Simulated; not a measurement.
# Sb2P2O10, r2SCAN: a self-consistent calculation at fixed positions

Program: an electronic-structure code (development build), plane waves with its own PAW datasets. The cell is disordered. It was generated, and needn't be a real material.

## Input

Lengths are in Å, energies in eV and positions fractional. Keys for the starting density, mixing and convergence are left out.

```yaml
crystal:
  lattice:
    - [5.436024, 0.388146, -0.483848]
    - [0.53398, 5.506031, -0.383155]
    - [-0.88223, 0.236044, 6.481502]
  atoms:
    - { symbol: Sb, position: [0.537783, 0.138531, 0.655832] }
    - { symbol: Sb, position: [0.412077, 0.818115, 0.006907] }
    - { symbol: P, position: [0.93787, 0.595678, 0.986635] }
    - { symbol: P, position: [0.202266, 0.23377, 0.247895] }
    - { symbol: O, position: [0.826199, 0.916712, 0.259253] }
    - { symbol: O, position: [0.945454, 0.565205, 0.382249] }
    - { symbol: O, position: [0.030088, 0.007554, 0.712578] }
    - { symbol: O, position: [0.341532, 0.359636, 0.957848] }
    - { symbol: O, position: [0.898265, 0.060937, 0.99408] }
    - { symbol: O, position: [0.400708, 0.588343, 0.349409] }
    - { symbol: O, position: [0.047166, 0.375545, 0.682313] }
    - { symbol: O, position: [0.181118, 0.896778, 0.452143] }
    - { symbol: O, position: [0.304853, 0.595171, 0.641776] }
    - { symbol: O, position: [0.767655, 0.686331, 0.624495] }
kpoints:
  mp_grid: { grid: [4, 4, 3], shift: [0.0, 0.0, 0.0] }
magnetization:
  spin_polarized: false
scf:
  occupations: { method: fermi_dirac }
  lower_state_search: "off"
hamiltonian:
  pseudopotentials: { kind: paw }
  xc: r2scan
basis:
  ecutwfc: 500
```

## Result

- Free energy: -20158.3643 eV per cell, -1439.8832 eV per atom (its zero depends on the PAW datasets)
- Energy extrapolated to zero smearing: -20158.1879 eV per cell
- Valence electrons: 100
- k-points at the start of the run: 26
- Spin: not polarised

Electrons near each atom are the smooth valence density's integral over a sphere (radii in Å: Sb 1.40, P 1.39, O 0.95). The spheres may overlap, only waves up to 11 Å⁻¹ are summed, and the values aren't ionic charges.

| Atom | Electrons |
|---|---|
| Sb 1 | 12.55 |
| Sb 2 | 12.63 |
| P 3 | 3.76 |
| P 4 | 3.86 |
| O 5 | 5.25 |
| O 6 | 5.21 |
| O 7 | 5.26 |
| O 8 | 5.38 |
| O 9 | 5.32 |
| O 10 | 5.26 |
| O 11 | 5.21 |
| O 12 | 5.24 |
| O 13 | 5.25 |
| O 14 | 5.26 |

Long-wave Fourier components of the smooth valence density, as the integral over the cell of the density times exp(-iG·r), in electrons:

| h k l | d, Å | Re | Im |
|---|---|---|---|
| 0 0 1 | 6.386 | -3.67 | 11.5 |
| 0 1 0 | 5.462 | 6.33 | 9.14 |
| 1 0 0 | 5.264 | -1.78 | -10.4 |
| 1 0 -1 | 4.572 | -5.33 | 1.74 |
| 0 1 -1 | 4.168 | -4.20 | -2.13 |
| 1 1 0 | 4.151 | -1.12 | 5.94 |
| 0 1 1 | 4.134 | 16.6 | 2.95 |
| 1 1 -1 | 3.798 | 6.60 | -3.75 |
| 1 0 1 | 3.692 | -4.50 | -5.80 |
| 1 -1 0 | 3.510 | -0.99 | 7.69 |
| 1 -1 -1 | 3.272 | -0.51 | 17.0 |
| 1 1 1 | 3.231 | -0.02 | -9.57 |
| 0 0 2 | 3.193 | 4.42 | -8.82 |
| 1 0 -2 | 3.034 | -11.8 | -13.2 |

This state isn't known to be the ground state.
